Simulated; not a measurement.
# In4Au2Eu2, a composed functional: a self-consistent calculation at fixed positions

Program: an electronic-structure code (development build), plane waves with its own PAW datasets. The cell is a crystal's, with a point defect. It was generated, and needn't be a real material.

## Input

Lengths are in Å, energies in eV and positions fractional. Keys for the starting density, mixing and convergence are left out.

```yaml
crystal:
  lattice:
    - [4.581573, -0.001263, 0.01088]
    - [2.292279, -5.415965, 0.003256]
    - [-0.017514, -0.002978, -7.383679]
  atoms:
    - { symbol: In, position: [0.358335, 0.236157, 0.946924] }
    - { symbol: In, position: [0.626703, 0.741488, 0.464671] }
    - { symbol: In, position: [0.650349, 0.739468, 0.03357] }
    - { symbol: In, position: [0.350495, 0.301068, 0.556638] }
    - { symbol: Au, position: [0.84179, 0.395957, 0.736719] }
    - { symbol: Eu, position: [0.223586, 0.603453, 0.220519] }
    - { symbol: Eu, position: [0.07955, 0.858512, 0.763567] }
    - { symbol: Au, position: [0.904207, 0.144752, 0.255775] }
kpoints:
  mp_grid: { grid: [4, 4, 3], shift: [0.0, 0.5, 0.5] }
magnetization:
  spin_polarized: false
scf:
  occupations: { method: fermi_dirac }
  lower_state_search: "off"
hamiltonian:
  pseudopotentials: { kind: paw }
  xc:
    exchange: { pbe: { weight: 1.0, kappa: 0.547, mu: 0.278 } }
    correlation: pbe
basis:
  ecutwfc: 420
```

## Result

- Free energy: -66602.9229 eV per cell, -8325.3654 eV per atom (its zero depends on the PAW datasets)
- Energy extrapolated to zero smearing: -66602.1411 eV per cell
- Valence electrons: 124
- k-points at the start of the run: 24
- Spin: not polarised

Electrons near each atom are the smooth valence density's integral over a sphere (radii in Å: In 1.40, Au 1.40, Eu 1.40). The spheres may overlap, only waves up to 11 Å⁻¹ are summed, and the values aren't ionic charges.

| Atom | Electrons |
|---|---|
| In 1 | 11.64 |
| In 2 | 11.59 |
| In 3 | 11.76 |
| In 4 | 11.63 |
| Au 5 | 18.06 |
| Eu 6 | 15.04 |
| Eu 7 | 14.82 |
| Au 8 | 17.73 |

Long-wave Fourier components of the smooth valence density, as the integral over the cell of the density times exp(-iG·r), in electrons:

| h k l | d, Å | Re | Im |
|---|---|---|---|
| 0 0 1 | 7.384 | 2.14 | 2.94 |
| 0 1 0 | 5.415 | -8.96 | -2.99 |
| 0 1 1 | 4.368 | 8.71 | -0.93 |
| 0 1 -1 | 4.365 | -2.63 | 6.83 |
| 1 1 0 | 4.220 | 4.86 | -3.61 |
| 1 0 0 | 4.219 | 8.92 | 2.09 |
| 0 0 2 | 3.692 | -19.0 | -3.60 |
| 1 1 -1 | 3.671 | -9.89 | 10.4 |
| 1 0 -1 | 3.670 | 2.33 | -5.70 |
| 1 1 1 | 3.658 | 6.56 | -5.90 |
| 1 0 1 | 3.656 | -0.82 | 0.31 |
| 0 1 2 | 3.051 | 1.09 | 13.9 |
| 0 1 -2 | 3.049 | 0.81 | -2.09 |
| 1 2 0 | 2.836 | 11.6 | 1.23 |

This state isn't known to be the ground state. Spin polarisation was switched off, and a magnetic state may lie much lower.
